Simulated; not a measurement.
# Ga3Mg3Lu3, PBE: a self-consistent calculation at fixed positions

Program: an electronic-structure code (development build), plane waves with its own PAW datasets. The cell is a known structure type with other elements put in, then strained and with its atoms displaced. It was generated, and needn't be a real material.

## Input

Lengths are in Å, energies in eV and positions fractional. Keys for the starting density, mixing and convergence are left out.

```yaml
crystal:
  lattice:
    - [7.584404, -0.179139, -0.092826]
    - [-3.947341, 6.445688, -0.022249]
    - [-0.05612, -0.047933, 4.568885]
  atoms:
    - { symbol: Ga, position: [0.355916, 0.665584, 0.494978] }
    - { symbol: Ga, position: [0.664192, 0.351113, 0.492638] }
    - { symbol: Ga, position: [0.03219, 0.987149, 0.999873] }
    - { symbol: Mg, position: [0.245062, 0.997493, 0.494887] }
    - { symbol: Mg, position: [0.761228, 0.760835, 0.500095] }
    - { symbol: Mg, position: [0.003932, 0.255045, 0.530779] }
    - { symbol: Lu, position: [0.576117, 0.993049, 0.974266] }
    - { symbol: Lu, position: [0.401461, 0.402811, 0.013791] }
    - { symbol: Lu, position: [0.01544, 0.57714, 0.995477] }
kpoints:
  mp_grid: { grid: [3, 3, 4], shift: [0.5, 0.0, 0.0] }
magnetization:
  spin_polarized: false
scf:
  occupations: { method: fermi_dirac, width: 0.0226 }
  lower_state_search: "off"
hamiltonian:
  pseudopotentials: { kind: paw }
  xc: pbe
basis:
  ecutwfc: 420
```

## Result

- Free energy: -61320.6467 eV per cell, -6813.4052 eV per atom (its zero depends on the PAW datasets)
- Energy extrapolated to zero smearing: -61320.6445 eV per cell
- Valence electrons: 144
- k-points at the start of the run: 19
- Spin: not polarised

Electrons near each atom are the smooth valence density's integral over a sphere (radii in Å: Ga 1.40, Mg 1.40, Lu 1.40). The spheres may overlap, only waves up to 11 Å⁻¹ are summed, and the values aren't ionic charges.

| Atom | Electrons |
|---|---|
| Ga 1 | 12.05 |
| Ga 2 | 11.96 |
| Ga 3 | 12.04 |
| Mg 4 | 8.95 |
| Mg 5 | 8.94 |
| Mg 6 | 8.89 |
| Lu 7 | 22.66 |
| Lu 8 | 22.75 |
| Lu 9 | 22.72 |

Long-wave Fourier components of the smooth valence density, as its integral over the cell times exp(-iG·r), in electrons:

| h k l | d, Å | Re | Im |
|---|---|---|---|
| 1 -1 0 | 6.649 | -6.36 | -0.35 |
| 1 0 0 | 6.372 | -7.80 | -6.69 |
| 0 1 0 | 6.349 | -7.79 | 0.33 |
| 0 0 1 | 4.567 | 25.9 | 2.63 |
| 2 -1 0 | 3.788 | -1.63 | -24.1 |
| 1 -1 -1 | 3.783 | -2.20 | 4.15 |
| 1 -2 0 | 3.774 | 2.65 | 17.2 |
| 1 0 -1 | 3.770 | 2.23 | -7.94 |
| 0 1 -1 | 3.747 | -0.48 | -5.36 |
| 1 -1 1 | 3.746 | -8.61 | -5.00 |
| 0 1 1 | 3.669 | -0.40 | 2.86 |
| 1 0 1 | 3.656 | -2.57 | -5.65 |
| 1 1 0 | 3.621 | -4.36 | 18.3 |
| 2 -2 0 | 3.325 | 27.0 | -7.94 |

This state isn't known to be the ground state.
